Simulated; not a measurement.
# Os4, PBEsol: a self-consistent calculation at fixed positions

Program: an electronic-structure code (development build), plane waves with its own PAW datasets. The cell is strained, with displaced atoms. It was generated, and needn't be a real material.

## Input

Lengths are in Å, energies in eV and positions fractional. Keys for the starting density, mixing and convergence are left out.

```yaml
crystal:
  lattice:
    - [4.16975, 2.421092, -0.096183]
    - [-1.361313, 2.371549, 0.019301]
    - [-0.091176, -0.017449, 4.455461]
  atoms:
    - { symbol: Os, position: [0.162442, 0.513619, 0.252838] }
    - { symbol: Os, position: [0.671072, 0.013268, 0.252401] }
    - { symbol: Os, position: [0.338437, 0.012532, 0.761108] }
    - { symbol: Os, position: [0.830152, 0.499929, 0.746812] }
kpoints:
  mp_grid: { grid: [4, 7, 4], shift: [0.0, 0.5, 0.5] }
magnetization:
  spin_polarized: false
scf:
  occupations: { method: cold, width: 0.0387 }
  lower_state_search: "off"
hamiltonian:
  pseudopotentials: { kind: paw }
  xc: pbesol
basis:
  ecutwfc: 420
```

## Result

- Free energy: -45003.8997 eV per cell, -11250.9749 eV per atom (its zero depends on the PAW datasets)
- Energy extrapolated to zero smearing: -45003.8997 eV per cell
- Valence electrons: 64
- k-points at the start of the run: 56
- Spin: not polarised

Electrons near each atom are the smooth valence density's integral over a sphere (radii in Å: Os 1.40). The spheres may overlap, only waves up to 11 Å⁻¹ are summed, and the values aren't ionic charges.

| Atom | Electrons |
|---|---|
| Os 1 | 15.02 |
| Os 2 | 15.06 |
| Os 3 | 15.02 |
| Os 4 | 15.05 |

Long-wave Fourier components of the smooth valence density, as its integral over the cell times exp(-iG·r), in electrons:

| h k l | d, Å | Re | Im |
|---|---|---|---|
| 1 0 0 | 4.819 | 0.03 | 0.68 |
| 0 0 1 | 4.452 | 0.20 | -0.03 |
| 1 0 -1 | 3.337 | -0.48 | 0.15 |
| 1 0 1 | 3.207 | -0.48 | -1.62 |
| 0 1 0 | 2.734 | -0.02 | -0.63 |
| 2 0 0 | 2.409 | -13.6 | 0.09 |
| 1 1 0 | 2.384 | -13.0 | 0.87 |
| 1 -1 0 | 2.373 | -14.0 | -0.82 |
| 0 1 1 | 2.345 | 1.16 | -0.08 |
| 0 1 -1 | 2.316 | 0.07 | 0.01 |
| 0 0 2 | 2.226 | -24.2 | 1.00 |
| 2 0 -1 | 2.155 | 20.0 | 0.29 |
| 1 -1 -1 | 2.122 | -19.1 | -1.53 |
| 1 1 -1 | 2.108 | -19.5 | 0.87 |

This state isn't known to be the ground state.
